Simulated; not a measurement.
# TlFeSe4, a composed functional: a self-consistent calculation at fixed positions

Program: an electronic-structure code (development build), plane waves with its own PAW datasets. The cell is a known structure type with other elements put in, at an estimated volume. It was generated, and needn't be a real material.

## Input

Lengths are in Å, energies in eV and positions fractional. Keys for the starting density, mixing and convergence are left out.

```yaml
crystal:
  lattice:
    - [4.24279349, 0.0, 0.0]
    - [0.0, 4.24279349, 0.0]
    - [0.0, 0.0, 7.48659106]
  atoms:
    - { symbol: Tl, position: [0.0, 0.0, 0.0] }
    - { symbol: Fe, position: [0.5, 0.5, 0.5] }
    - { symbol: Se, position: [0.5, 0.0, 0.5] }
    - { symbol: Se, position: [0.0, 0.5, 0.5] }
    - { symbol: Se, position: [0.5, 0.5, 0.215] }
    - { symbol: Se, position: [0.5, 0.5, 0.785] }
kpoints:
  mp_grid: { grid: [4, 4, 3], shift: [0.0, 0.0, 0.0] }
magnetization:
  spin_polarized: false
scf:
  occupations: { method: fermi_dirac }
  lower_state_search: "off"
hamiltonian:
  pseudopotentials: { kind: paw }
  xc:
    exchange: { pbe: { weight: 1.0, kappa: 0.996, mu: 0.1076 } }
    correlation: { pbe: { weight: 1.0, beta: 0.0881 } }
basis:
  ecutwfc: 420
```

## Result

- Free energy: -37289.7447 eV per cell, -6214.9574 eV per atom (its zero depends on the PAW datasets)
- Energy extrapolated to zero smearing: -37289.6332 eV per cell
- Valence electrons: 93
- k-points at the start of the run: 12
- Spin: not polarised

Electrons near each atom are the smooth valence density's integral over a sphere (radii in Å: Tl 1.40, Fe 1.40, Se 1.40). The spheres may overlap, only waves up to 11 Å⁻¹ are summed, and the values aren't ionic charges.

| Atom | Electrons |
|---|---|
| Tl 1 | 11.09 |
| Fe 2 | 17.74 |
| Se 3 | 15.31 |
| Se 4 | 15.31 |
| Se 5 | 15.01 |
| Se 6 | 15.01 |

Long-wave Fourier components of the smooth valence density, as its integral over the cell times exp(-iG·r), in electrons:

| h k l | d, Å | Re | Im |
|---|---|---|---|
| 0 0 1 | 7.487 | -26.7 | 0.00 |
| 0 1 0 | 4.243 | -30.0 | 0.00 |
| 1 0 0 | 4.243 | -30.0 | 0.00 |
| 0 0 2 | 3.743 | 23.4 | 0.00 |
| 0 1 1 | 3.691 | 15.7 | 0.00 |
| 0 1 -1 | 3.691 | 15.7 | 0.00 |
| 1 0 1 | 3.691 | 15.7 | 0.00 |
| 1 0 -1 | 3.691 | 15.7 | 0.00 |
| 1 1 0 | 3.000 | 18.4 | 0.00 |
| 1 -1 0 | 3.000 | 18.4 | 0.00 |
| 0 1 2 | 2.807 | 14.1 | 0.00 |
| 0 1 -2 | 2.807 | 14.1 | 0.00 |
| 1 0 2 | 2.807 | 14.1 | 0.00 |
| 1 0 -2 | 2.807 | 14.1 | 0.00 |

This state isn't known to be the ground state.
